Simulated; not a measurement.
# TlAg2S4F, r2SCAN: a self-consistent calculation at fixed positions

Program: an electronic-structure code (development build), plane waves with its own PAW datasets. The cell is a known structure type with other elements put in, at an estimated volume. It was generated, and needn't be a real material.

## Input

Lengths are in Å, energies in eV and positions fractional. Keys for the starting density, mixing and convergence are left out.

```yaml
crystal:
  lattice:
    - [-3.298119, 3.298119, 4.041465]
    - [3.298119, -3.298119, 4.041465]
    - [3.298119, 3.298119, -4.041465]
  atoms:
    - { symbol: Tl, position: [0.0, 0.0, 0.0] }
    - { symbol: Ag, position: [0.75, 0.25, 0.5] }
    - { symbol: Ag, position: [0.25, 0.75, 0.5] }
    - { symbol: S, position: [0.857, 0.459, 0.0] }
    - { symbol: S, position: [0.541, 0.541, 0.398] }
    - { symbol: S, position: [0.459, 0.857, 0.0] }
    - { symbol: S, position: [0.143, 0.143, 0.602] }
    - { symbol: F, position: [0.5, 0.5, 0.0] }
kpoints:
  mp_grid: { grid: [4, 4, 4], shift: [0.5, 0.5, 0.5] }
magnetization:
  spin_polarized: false
scf:
  occupations: { method: fermi_dirac, width: 0.0177 }
  lower_state_search: "off"
hamiltonian:
  pseudopotentials: { kind: paw }
  xc: r2scan
basis:
  ecutwfc: 500
```

## Result

- Free energy: -31094.4639 eV per cell, -3886.8080 eV per atom (its zero depends on the PAW datasets)
- Energy extrapolated to zero smearing: -31094.4603 eV per cell
- Valence electrons: 82
- k-points at the start of the run: 11
- Spin: not polarised

Electrons near each atom are the smooth valence density's integral over a sphere (radii in Å: Tl 1.40, Ag 1.40, S 1.32, F 0.96). The spheres may overlap, only waves up to 11 Å⁻¹ are summed, and the values aren't ionic charges.

| Atom | Electrons |
|---|---|
| Tl 1 | 11.10 |
| Ag 2 | 18.05 |
| Ag 3 | 18.05 |
| S 4 | 5.08 |
| S 5 | 5.08 |
| S 6 | 5.08 |
| S 7 | 5.08 |
| F 8 | 6.57 |

Long-wave Fourier components of the smooth valence density, as its integral over the cell times exp(-iG·r), in electrons:

| h k l | d, Å | Re | Im |
|---|---|---|---|
| 0 1 0 | 5.111 | 0.66 | 0.00 |
| 0 1 -1 | 5.111 | 0.66 | 0.00 |
| 1 0 0 | 5.111 | 0.66 | 0.00 |
| 1 0 -1 | 5.111 | 0.66 | 0.00 |
| 0 0 1 | 4.664 | -13.9 | 0.00 |
| 1 -1 0 | 4.664 | -13.9 | 0.00 |
| 1 1 -1 | 4.042 | -20.9 | 0.00 |
| 1 -1 1 | 3.298 | 30.4 | 0.00 |
| 1 -1 -1 | 3.298 | 30.4 | 0.00 |
| 0 2 -1 | 3.054 | 37.5 | 8.64 |
| 1 1 0 | 3.054 | 37.5 | -8.64 |
| 1 1 -2 | 3.054 | 37.5 | -8.64 |
| 2 0 -1 | 3.054 | 37.5 | 8.64 |
| 0 1 -2 | 2.771 | 2.38 | 4.19 |

This state isn't known to be the ground state.
